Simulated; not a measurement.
# Sb2FeHf6, PBE: a self-consistent calculation at fixed positions

Program: an electronic-structure code (development build), plane waves with its own PAW datasets. The cell is a known structure type with other elements put in, at an estimated volume. It was generated, and needn't be a real material.

## Input

Lengths are in Å, energies in eV and positions fractional. Keys for the starting density, mixing and convergence are left out.

```yaml
crystal:
  lattice:
    - [3.880309, 6.720888, 0.0]
    - [-3.880309, 6.720888, 0.0]
    - [0.0, 0.0, 3.958507]
  atoms:
    - { symbol: Sb, position: [0.3333, 0.3334, 0.0] }
    - { symbol: Sb, position: [0.6667, 0.6666, 0.0] }
    - { symbol: Fe, position: [0.0, 0.0, 0.5] }
    - { symbol: Hf, position: [0.599, 0.401, 0.5] }
    - { symbol: Hf, position: [0.401, 0.0, 0.5] }
    - { symbol: Hf, position: [0.0, 0.599, 0.5] }
    - { symbol: Hf, position: [0.24, 0.76, 0.0] }
    - { symbol: Hf, position: [0.76, 0.0, 0.0] }
    - { symbol: Hf, position: [0.0, 0.24, 0.0] }
kpoints:
  mp_grid: { grid: [3, 3, 5], shift: [0.0, 0.0, 0.5] }
magnetization:
  spin_polarized: false
scf:
  occupations: { method: fermi_dirac }
  lower_state_search: "off"
hamiltonian:
  pseudopotentials: { kind: paw }
  xc: pbe
basis:
  ecutwfc: 420
```

## Result

- Free energy: -111780.6641 eV per cell, -12420.0738 eV per atom (its zero depends on the PAW datasets)
- Energy extrapolated to zero smearing: -111780.4996 eV per cell
- Valence electrons: 202
- k-points at the start of the run: 12
- Spin: not polarised

Electrons near each atom are the smooth valence density's integral over a sphere (radii in Å: Sb 1.40, Fe 1.40, Hf 1.40). The spheres may overlap, only waves up to 11 Å⁻¹ are summed, and the values aren't ionic charges.

| Atom | Electrons |
|---|---|
| Sb 1 | 13.30 |
| Sb 2 | 13.30 |
| Fe 3 | 15.79 |
| Hf 4 | 23.76 |
| Hf 5 | 23.76 |
| Hf 6 | 23.76 |
| Hf 7 | 23.89 |
| Hf 8 | 23.89 |
| Hf 9 | 23.89 |

Long-wave Fourier components of the smooth valence density, as its integral over the cell times exp(-iG·r), in electrons:

| h k l | d, Å | Re | Im |
|---|---|---|---|
| 0 1 0 | 6.721 | 13.6 | 0.00 |
| 1 0 0 | 6.721 | 13.6 | 0.00 |
| 1 1 0 | 6.721 | 13.6 | 0.00 |
| 0 0 1 | 3.958 | 8.48 | 0.00 |
| 1 -1 0 | 3.880 | -9.13 | -4.79 |
| 1 2 0 | 3.880 | -9.13 | -4.79 |
| 2 1 0 | 3.880 | -9.13 | 4.79 |
| 0 1 1 | 3.411 | 10.7 | 0.00 |
| 0 1 -1 | 3.411 | 10.7 | 0.00 |
| 1 0 1 | 3.411 | 10.7 | 0.00 |
| 1 0 -1 | 3.411 | 10.7 | 0.00 |
| 1 1 1 | 3.411 | 10.7 | 0.00 |
| 1 1 -1 | 3.411 | 10.7 | 0.00 |
| 0 2 0 | 3.360 | 14.6 | 0.00 |

This state isn't known to be the ground state.
